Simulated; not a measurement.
# Ge2Bi2P4, PBE: a self-consistent calculation at fixed positions

Program: an electronic-structure code (development build), plane waves with its own PAW datasets. The cell is a known structure type with other elements put in, then strained and with its atoms displaced. It was generated, and needn't be a real material.

## Input

Lengths are in Å, energies in eV and positions fractional. Keys for the starting density, mixing and convergence are left out.

```yaml
crystal:
  lattice:
    - [-0.04134, 5.917835, 0.014436]
    - [5.945787, -0.04134, -0.012461]
    - [2.964502, 2.924023, -5.756488]
  atoms:
    - { symbol: Ge, position: [0.488075, 0.48921, 0.02148] }
    - { symbol: Ge, position: [0.251295, 0.739275, 0.508627] }
    - { symbol: Bi, position: [0.990685, 0.989641, 0.00582] }
    - { symbol: Bi, position: [0.740112, 0.250745, 0.49675] }
    - { symbol: P, position: [0.40403, 0.408205, 0.738122] }
    - { symbol: P, position: [0.57869, 0.083164, 0.265285] }
    - { symbol: P, position: [0.915029, 0.872958, 0.720469] }
    - { symbol: P, position: [0.142264, 0.621472, 0.233878] }
kpoints:
  mp_grid: { grid: [4, 4, 3], shift: [0.5, 0.5, 0.0] }
magnetization:
  spin_polarized: false
scf:
  occupations: { method: fermi_dirac }
  lower_state_search: "off"
hamiltonian:
  pseudopotentials: { kind: paw }
  xc: pbe
basis:
  ecutwfc: 420
```

## Result

- Free energy: -36402.1825 eV per cell, -4550.2728 eV per atom (its zero depends on the PAW datasets)
- Energy extrapolated to zero smearing: -36402.1040 eV per cell
- Valence electrons: 78
- k-points at the start of the run: 24
- Spin: not polarised

Electrons near each atom are the smooth valence density's integral over a sphere (radii in Å: Ge 1.40, Bi 1.40, P 1.39). The spheres may overlap, only waves up to 11 Å⁻¹ are summed, and the values aren't ionic charges.

| Atom | Electrons |
|---|---|
| Ge 1 | 12.83 |
| Ge 2 | 13.05 |
| Bi 3 | 12.91 |
| Bi 4 | 12.93 |
| P 5 | 4.53 |
| P 6 | 4.59 |
| P 7 | 4.51 |
| P 8 | 4.57 |

Long-wave Fourier components of the smooth valence density, as its integral over the cell times exp(-iG·r), in electrons:

| h k l | d, Å | Re | Im |
|---|---|---|---|
| 0 0 1 | 5.757 | -1.09 | -1.73 |
| 0 1 1 | 5.292 | -1.00 | -0.13 |
| 0 1 0 | 5.274 | -1.15 | 1.55 |
| 1 0 0 | 5.274 | -1.93 | -1.85 |
| 1 0 1 | 5.253 | 0.76 | 1.70 |
| 1 -1 0 | 4.224 | 0.02 | -0.25 |
| 1 1 1 | 4.165 | -0.15 | 2.57 |
| 1 -1 -1 | 3.416 | 36.9 | -6.98 |
| 1 -1 1 | 3.395 | 38.2 | 6.85 |
| 1 1 0 | 3.375 | 38.3 | 12.0 |
| 1 1 2 | 3.374 | 38.8 | -9.27 |
| 0 1 2 | 3.231 | 0.35 | 3.17 |
| 1 0 -1 | 3.227 | -0.86 | -0.74 |
| 0 1 -1 | 3.219 | -0.46 | -1.92 |

This state isn't known to be the ground state.
